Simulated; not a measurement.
# Hg2Cr2O6, r2SCAN: a self-consistent calculation at fixed positions

Program: an electronic-structure code (development build), plane waves with its own PAW datasets. The cell is a known structure type with other elements put in, at an estimated volume. It was generated, and needn't be a real material.

## Input

Lengths are in Å, energies in eV and positions fractional. Keys for the starting density, mixing and convergence are left out.

```yaml
crystal:
  lattice:
    - [3.87092915, 0.0, 0.0]
    - [0.0, 4.07512102, 0.0]
    - [0.0, 0.0, 7.49992478]
  atoms:
    - { symbol: Hg, position: [0.0, 0.0, 0.0] }
    - { symbol: Hg, position: [0.0, 0.0, 0.5] }
    - { symbol: Cr, position: [0.5, 0.5, 0.25] }
    - { symbol: Cr, position: [0.5, 0.5, 0.75] }
    - { symbol: O, position: [0.5, 0.5, 0.0] }
    - { symbol: O, position: [0.5, 0.5, 0.5] }
    - { symbol: O, position: [0.5, 0.0, 0.25] }
    - { symbol: O, position: [0.5, 0.0, 0.75] }
    - { symbol: O, position: [0.0, 0.5, 0.25] }
    - { symbol: O, position: [0.0, 0.5, 0.75] }
kpoints:
  mp_grid: { grid: [5, 5, 3], shift: [0.5, 0.0, 0.0] }
magnetization:
  spin_polarized: true
scf:
  occupations: { method: fermi_dirac }
hamiltonian:
  pseudopotentials: { kind: paw }
  xc: r2scan
basis:
  ecutwfc: 500
```

## Result

- Free energy: -37828.5605 eV per cell, -3782.8561 eV per atom (its zero depends on the PAW datasets)
- Energy extrapolated to zero smearing: -37828.4821 eV per cell
- Valence electrons: 104
- k-points at the start of the run: 18
- Spin: collinear
- Total spin moment of the cell: about 4.0 μB

Electrons near each atom are the smooth valence density's integral over a sphere (radii in Å: Hg 1.40, Cr 1.40, O 0.95). The spheres may overlap, only waves up to 11 Å⁻¹ are summed, and the values aren't ionic charges. The spin moments are the program's own, from other spheres that don't overlap.

| Atom | Electrons | Spin moment, μB |
|---|---|---|
| Hg 1 | 18.22 | 0.04 |
| Hg 2 | 18.22 | 0.04 |
| Cr 3 | 14.25 | 1.75 |
| Cr 4 | 14.25 | 1.75 |
| O 5 | 5.68 | -0.18 |
| O 6 | 5.68 | -0.18 |
| O 7 | 5.60 | 0.02 |
| O 8 | 5.60 | 0.02 |
| O 9 | 5.65 | -0.08 |
| O 10 | 5.65 | -0.08 |

Long-wave Fourier components of the smooth valence density, as its integral over the cell times exp(-iG·r), in electrons:

| h k l | d, Å | Re | Im |
|---|---|---|---|
| 0 1 0 | 4.075 | -1.50 | 0.00 |
| 1 0 0 | 3.871 | -1.64 | 0.00 |
| 0 0 2 | 3.750 | -1.79 | 0.00 |
| 1 1 0 | 2.807 | 32.5 | 0.00 |
| 1 -1 0 | 2.807 | 32.5 | 0.00 |
| 0 1 2 | 2.759 | 32.1 | 0.00 |
| 0 1 -2 | 2.759 | 32.1 | 0.00 |
| 1 0 2 | 2.693 | 31.4 | 0.00 |
| 1 0 -2 | 2.693 | 31.4 | 0.00 |
| 1 1 2 | 2.247 | 24.8 | 0.00 |
| 1 1 -2 | 2.247 | 24.8 | 0.00 |
| 1 -1 2 | 2.247 | 24.8 | 0.00 |
| 1 -1 -2 | 2.247 | 24.8 | 0.00 |
| 0 2 0 | 2.038 | 48.1 | 0.00 |

This state isn't known to be the ground state.
